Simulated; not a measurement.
# C2PtRb2, Hartree-Fock: a self-consistent calculation at fixed positions

Program: an electronic-structure code (development build), plane waves with its own PAW datasets. The cell is strained, with displaced atoms. It was generated, and needn't be a real material.

## Input

Lengths are in Å, energies in eV and positions fractional. Keys for the starting density, mixing and convergence are left out.

```yaml
crystal:
  lattice:
    - [5.269722, -0.036497, -0.030026]
    - [-2.666468, 4.57618, 0.04301]
    - [-0.029219, 0.031459, 5.133238]
  atoms:
    - { symbol: C, position: [0.992146, 0.000283, 0.389073] }
    - { symbol: C, position: [0.994225, 0.98948, 0.634349] }
    - { symbol: Pt, position: [0.017996, 0.996337, 0.995301] }
    - { symbol: Rb, position: [0.335417, 0.679111, 0.275266] }
    - { symbol: Rb, position: [0.661727, 0.326761, 0.717753] }
kpoints:
  mp_grid: { grid: [3, 3, 2], shift: [0, 0, 0] }
magnetization:
  spin_polarized: false
scf:
  occupations: { method: cold, width: 0.0162 }
hamiltonian:
  pseudopotentials: { kind: paw }
  xc: hf
basis:
  ecutwfc: 420
```

## Result

The hybrid ran on the mesh above. Its free energy and density were then corrected to a 4×4×4 mesh, by adding the change that a PBE run showed between the two meshes.

- Free energy: -19337.3270 eV per cell, -3867.4654 eV per atom (its zero depends on the PAW datasets)
- Valence electrons: 44
- k-points at the start of the run: 10
- Spin: not polarised

Electrons near each atom are the smooth valence density's integral over a sphere (radii in Å: C 1.06, Pt 1.40, Rb 1.40). The spheres may overlap, only waves up to 11 Å⁻¹ are summed, and the values aren't ionic charges.

| Atom | Electrons |
|---|---|
| C 1 | 4.35 |
| C 2 | 4.50 |
| Pt 3 | 17.59 |
| Rb 4 | 7.48 |
| Rb 5 | 7.48 |

Long-wave Fourier components of the smooth valence density, as its integral over the cell times exp(-iG·r), in electrons:

| h k l | d, Å | Re | Im |
|---|---|---|---|
| 0 0 1 | 5.133 | 7.93 | 0.75 |
| 1 -1 0 | 4.589 | 14.5 | -2.09 |
| 0 1 0 | 4.557 | 15.6 | 0.65 |
| 1 0 0 | 4.535 | 14.6 | -1.42 |
| 1 -1 -1 | 3.449 | 0.89 | -2.41 |
| 0 1 1 | 3.429 | 17.7 | 0.85 |
| 1 0 -1 | 3.405 | 17.3 | -2.31 |
| 1 -1 1 | 3.394 | 17.4 | -0.65 |
| 1 0 1 | 3.392 | 1.11 | -1.13 |
| 0 1 -1 | 3.388 | 0.77 | -0.15 |
| 1 -2 0 | 2.648 | 20.2 | -1.29 |
| 2 -1 0 | 2.635 | 19.9 | -1.90 |
| 1 1 0 | 2.616 | 20.0 | -0.63 |
| 0 0 2 | 2.566 | 3.51 | 0.33 |

This state isn't known to be the ground state.
